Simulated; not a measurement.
# Ca2Bi2Au2, PBE: a self-consistent calculation at fixed positions

Program: an electronic-structure code (development build), plane waves with its own PAW datasets. The cell is a crystal's, with a point defect. It was generated, and needn't be a real material.

## Input

Lengths are in Å, energies in eV and positions fractional. Keys for the starting density, mixing and convergence are left out.

```yaml
crystal:
  lattice:
    - [-6.587543, 3.407385, 3.550566]
    - [3.283425, 0.092686, 3.437186]
    - [3.33295, 3.442581, 0.043161]
  atoms:
    - { symbol: Ca, position: [0.981069, 0.997658, 0.023001] }
    - { symbol: Bi, position: [0.488627, 0.50126, 0.502229] }
    - { symbol: Au, position: [0.134183, 0.359187, 0.391634] }
    - { symbol: Au, position: [0.624504, 0.88585, 0.892015] }
    - { symbol: Ca, position: [0.258315, 0.77994, 0.739291] }
    - { symbol: Bi, position: [0.781277, 0.250412, 0.227087] }
kpoints:
  mp_grid: { grid: [3, 5, 5], shift: [0.0, 0.0, 0.5] }
magnetization:
  spin_polarized: false
scf:
  occupations: { method: fermi_dirac }
  lower_state_search: "off"
hamiltonian:
  pseudopotentials: { kind: paw }
  xc: pbe
basis:
  ecutwfc: 420
```

## Result

- Free energy: -54726.7861 eV per cell, -9121.1310 eV per atom (its zero depends on the PAW datasets)
- Energy extrapolated to zero smearing: -54726.7245 eV per cell
- Valence electrons: 88
- k-points at the start of the run: 38
- Spin: not polarised

Electrons near each atom are the smooth valence density's integral over a sphere (radii in Å: Ca 1.40, Bi 1.40, Au 1.40). The spheres may overlap, only waves up to 11 Å⁻¹ are summed, and the values aren't ionic charges.

| Atom | Electrons |
|---|---|
| Ca 1 | 8.61 |
| Bi 2 | 12.89 |
| Au 3 | 18.02 |
| Au 4 | 17.93 |
| Ca 5 | 8.58 |
| Bi 6 | 12.94 |

Long-wave Fourier components of the smooth valence density, as the integral over the cell of the density times exp(-iG·r), in electrons:

| h k l | d, Å | Re | Im |
|---|---|---|---|
| 1 0 0 | 7.887 | -3.17 | 3.65 |
| 0 0 1 | 4.091 | -2.41 | -4.17 |
| 0 1 0 | 4.082 | -0.34 | -5.05 |
| 1 -1 -1 | 4.029 | -9.86 | 0.17 |
| 0 1 1 | 3.967 | 2.60 | 26.6 |
| 2 0 0 | 3.943 | -1.06 | -20.7 |
| 1 0 -1 | 3.904 | -1.86 | 35.0 |
| 1 -1 0 | 3.827 | 1.40 | 30.3 |
| 1 1 0 | 3.453 | 3.98 | -1.59 |
| 1 0 1 | 3.409 | 4.55 | 3.42 |
| 2 -1 -1 | 3.300 | 2.60 | -1.61 |
| 1 1 1 | 3.200 | -2.83 | -2.04 |
| 2 0 -1 | 3.107 | -4.80 | -1.44 |
| 2 -1 0 | 3.033 | -3.63 | -4.28 |

This state isn't known to be the ground state.
